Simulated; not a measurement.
# Ti2S2, PBE: a self-consistent calculation at fixed positions

Program: an electronic-structure code (development build), plane waves with its own PAW datasets. The cell is a known structure type with other elements put in, at an estimated volume. It was generated, and needn't be a real material.

## Input

Lengths are in Å, energies in eV and positions fractional. Keys for the starting density, mixing and convergence are left out.

```yaml
crystal:
  lattice:
    - [2.799102, 0.0, 0.0]
    - [0.0, 2.799102, 0.0]
    - [0.0, 0.0, 8.630563]
  atoms:
    - { symbol: Ti, position: [0.0, 0.5, 0.608] }
    - { symbol: Ti, position: [0.5, 0.0, 0.392] }
    - { symbol: S, position: [0.0, 0.5, 0.13] }
    - { symbol: S, position: [0.5, 0.0, 0.87] }
kpoints:
  mp_grid: { grid: [6, 6, 2], shift: [0.5, 0.5, 0.0] }
magnetization:
  spin_polarized: false
scf:
  occupations: { method: fermi_dirac, width: 0.034 }
  lower_state_search: "off"
hamiltonian:
  pseudopotentials: { kind: paw }
  xc: pbe
basis:
  ecutwfc: 420
```

## Result

- Free energy: -6803.1550 eV per cell, -1700.7887 eV per atom (its zero depends on the PAW datasets)
- Energy extrapolated to zero smearing: -6803.1476 eV per cell
- Valence electrons: 36
- k-points at the start of the run: 12
- Spin: not polarised

Electrons near each atom are the smooth valence density's integral over a sphere (radii in Å: Ti 1.40, S 1.32). The spheres may overlap, only waves up to 11 Å⁻¹ are summed, and the values aren't ionic charges.

| Atom | Electrons |
|---|---|
| Ti 1 | 11.00 |
| Ti 2 | 11.00 |
| S 3 | 5.05 |
| S 4 | 5.05 |

Long-wave Fourier components of the smooth valence density, as the integral over the cell of the density times exp(-iG·r), in electrons:

| h k l | d, Å | Re | Im |
|---|---|---|---|
| 0 0 1 | 8.631 | -9.97 | 0.00 |
| 0 0 2 | 4.315 | 3.65 | 0.00 |
| 0 0 3 | 2.877 | 2.37 | 0.00 |
| 0 1 1 | 2.663 | 0.00 | -5.20 |
| 0 1 -1 | 2.663 | 0.00 | 5.20 |
| 1 0 1 | 2.663 | 0.00 | 5.20 |
| 1 0 -1 | 2.663 | 0.00 | -5.20 |
| 0 1 2 | 2.348 | 0.00 | 14.2 |
| 0 1 -2 | 2.348 | 0.00 | -14.2 |
| 1 0 2 | 2.348 | 0.00 | -14.2 |
| 1 0 -2 | 2.348 | 0.00 | 14.2 |
| 0 0 4 | 2.158 | -11.6 | 0.00 |
| 0 1 3 | 2.006 | 0.00 | -7.68 |
| 0 1 -3 | 2.006 | 0.00 | 7.68 |

This state isn't known to be the ground state.
